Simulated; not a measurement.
# Ca2Mn2Bi4, PBE: a self-consistent calculation at fixed positions

Program: an electronic-structure code (development build), plane waves with its own PAW datasets. The cell is disordered. It was generated, and needn't be a real material.

## Input

Lengths are in Å, energies in eV and positions fractional. Keys for the starting density, mixing and convergence are left out.

```yaml
crystal:
  lattice:
    - [5.720349, 0.804207, 0.677357]
    - [-0.300418, 6.792587, 0.867225]
    - [-0.397661, -0.352869, 5.704135]
  atoms:
    - { symbol: Ca, position: [0.89498, 0.197706, 0.429066] }
    - { symbol: Ca, position: [0.029765, 0.52659, 0.882263] }
    - { symbol: Mn, position: [0.758357, 0.82573, 0.207353] }
    - { symbol: Mn, position: [0.378855, 0.290302, 0.557765] }
    - { symbol: Bi, position: [0.13956, 0.044375, 0.91486] }
    - { symbol: Bi, position: [0.249951, 0.776253, 0.345073] }
    - { symbol: Bi, position: [0.531844, 0.452438, 0.093682] }
    - { symbol: Bi, position: [0.57481, 0.804177, 0.735866] }
kpoints:
  mp_grid: { grid: [3, 3, 3], shift: [0.0, 0.5, 0.5] }
magnetization:
  spin_polarized: false
scf:
  occupations: { method: fermi_dirac }
  lower_state_search: "off"
hamiltonian:
  pseudopotentials: { kind: paw }
  xc: pbe
basis:
  ecutwfc: 420
```

## Result

- Free energy: -61012.2321 eV per cell, -7626.5290 eV per atom (its zero depends on the PAW datasets)
- Energy extrapolated to zero smearing: -61011.9298 eV per cell
- Valence electrons: 110
- k-points at the start of the run: 14
- Spin: not polarised

Electrons near each atom are the smooth valence density's integral over a sphere (radii in Å: Ca 1.40, Mn 1.40, Bi 1.40). The spheres may overlap, only waves up to 11 Å⁻¹ are summed, and the values aren't ionic charges.

| Atom | Electrons |
|---|---|
| Ca 1 | 8.47 |
| Ca 2 | 8.49 |
| Mn 3 | 14.07 |
| Mn 4 | 14.03 |
| Bi 5 | 12.90 |
| Bi 6 | 12.87 |
| Bi 7 | 12.92 |
| Bi 8 | 12.86 |

Long-wave Fourier components of the smooth valence density, as its integral over the cell times exp(-iG·r), in electrons:

| h k l | d, Å | Re | Im |
|---|---|---|---|
| 0 1 0 | 6.800 | 3.71 | 9.80 |
| 1 0 0 | 5.779 | -9.72 | -6.11 |
| 0 0 1 | 5.713 | 2.49 | -4.70 |
| 1 1 0 | 4.654 | 0.58 | -2.56 |
| 0 1 1 | 4.519 | 5.69 | 10.0 |
| 0 1 -1 | 4.242 | -13.4 | 8.45 |
| 1 -1 0 | 4.189 | 21.3 | 3.07 |
| 1 0 1 | 4.129 | 16.0 | 4.90 |
| 1 0 -1 | 3.999 | -2.90 | 8.18 |
| 1 1 1 | 3.738 | 9.13 | -25.4 |
| 1 1 -1 | 3.491 | -9.09 | 7.93 |
| 1 -1 -1 | 3.405 | 9.90 | -4.50 |
| 0 2 0 | 3.400 | -15.7 | 17.4 |
| 1 -1 1 | 3.352 | 7.66 | -8.11 |

This state isn't known to be the ground state.
